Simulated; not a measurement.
# Cu2S4SnFe, r2SCAN +U: a self-consistent calculation at fixed positions

Program: an electronic-structure code (development build), plane waves with its own PAW datasets. The cell is strained, with displaced atoms. It was generated, and needn't be a real material.

## Input

Lengths are in Å, energies in eV and positions fractional. Keys for the starting density, mixing and convergence are left out.

```yaml
crystal:
  lattice:
    - [5.332438, -0.03022, 0.005128]
    - [-0.03022, 5.38552, 0.028287]
    - [0.005128, 0.028287, 5.265916]
  atoms:
    - { symbol: Cu, position: [0.00136, 0.508304, 0.50389] }
    - { symbol: Cu, position: [0.489492, 0.999369, 0.510794] }
    - { symbol: S, position: [0.313037, 0.283163, 0.213173] }
    - { symbol: S, position: [0.224113, 0.725056, 0.732224] }
    - { symbol: S, position: [0.729823, 0.768727, 0.256925] }
    - { symbol: S, position: [0.729551, 0.284339, 0.75584] }
    - { symbol: Sn, position: [0.995681, 0.021994, 0.012106] }
    - { symbol: Fe, position: [0.464279, 0.557055, 0.018647] }
kpoints:
  mp_grid: { grid: [4, 4, 4], shift: [0.5, 0.0, 0.5] }
magnetization:
  spin_polarized: true
scf:
  occupations: { method: fermi_dirac }
hamiltonian:
  pseudopotentials: { kind: paw }
  xc: r2scan
  hubbard:
    projectors: all-electron-ortho-atomic
    sites:
      - { species: Cu, l: d, u: 2.51, j: 0.96 }
      - { species: Fe, l: d, u: 4.58, j: 0.71 }
basis:
  ecutwfc: 500
```

## Result

- Free energy: -27410.6213 eV per cell, -3426.3277 eV per atom (its zero depends on the PAW datasets)
- Energy extrapolated to zero smearing: -27410.6185 eV per cell
- Valence electrons: 92
- k-points at the start of the run: 32
- Spin: collinear
- Total spin moment of the cell: about 4.0 μB

Electrons near each atom are the smooth valence density's integral over a sphere (radii in Å: Cu 1.40, S 1.32, Sn 1.40, Fe 1.40). The spheres may overlap, only waves up to 11 Å⁻¹ are summed, and the values aren't ionic charges. The spin moments are the program's own, from other spheres that don't overlap.

| Atom | Electrons | Spin moment, μB |
|---|---|---|
| Cu 1 | 18.86 | 0.05 |
| Cu 2 | 18.71 | 0.05 |
| S 3 | 5.77 | 0.04 |
| S 4 | 5.71 | 0.04 |
| S 5 | 5.62 | 0.04 |
| S 6 | 5.46 | 0.05 |
| Sn 7 | 12.39 | 0.01 |
| Fe 8 | 16.08 | 2.99 |

Long-wave Fourier components of the smooth valence density, as the integral over the cell of the density times exp(-iG·r), in electrons:

| h k l | d, Å | Re | Im |
|---|---|---|---|
| 0 1 0 | 5.385 | -4.10 | 4.45 |
| 1 0 0 | 5.332 | -4.61 | -3.75 |
| 0 0 1 | 5.266 | -8.79 | -0.74 |
| 1 -1 0 | 3.811 | -11.9 | 5.84 |
| 0 1 1 | 3.785 | -2.04 | 1.04 |
| 1 1 0 | 3.768 | -9.40 | -0.01 |
| 1 0 1 | 3.751 | -3.15 | 0.23 |
| 0 1 -1 | 3.745 | -3.08 | 0.34 |
| 1 0 -1 | 3.743 | -3.28 | -3.70 |
| 1 -1 -1 | 3.096 | 45.9 | 22.9 |
| 1 -1 1 | 3.078 | 49.9 | -4.82 |
| 1 1 1 | 3.077 | 49.1 | 5.02 |
| 1 1 -1 | 3.051 | 47.4 | -8.92 |
| 0 2 0 | 2.692 | 34.8 | -8.75 |

This state isn't known to be the ground state.
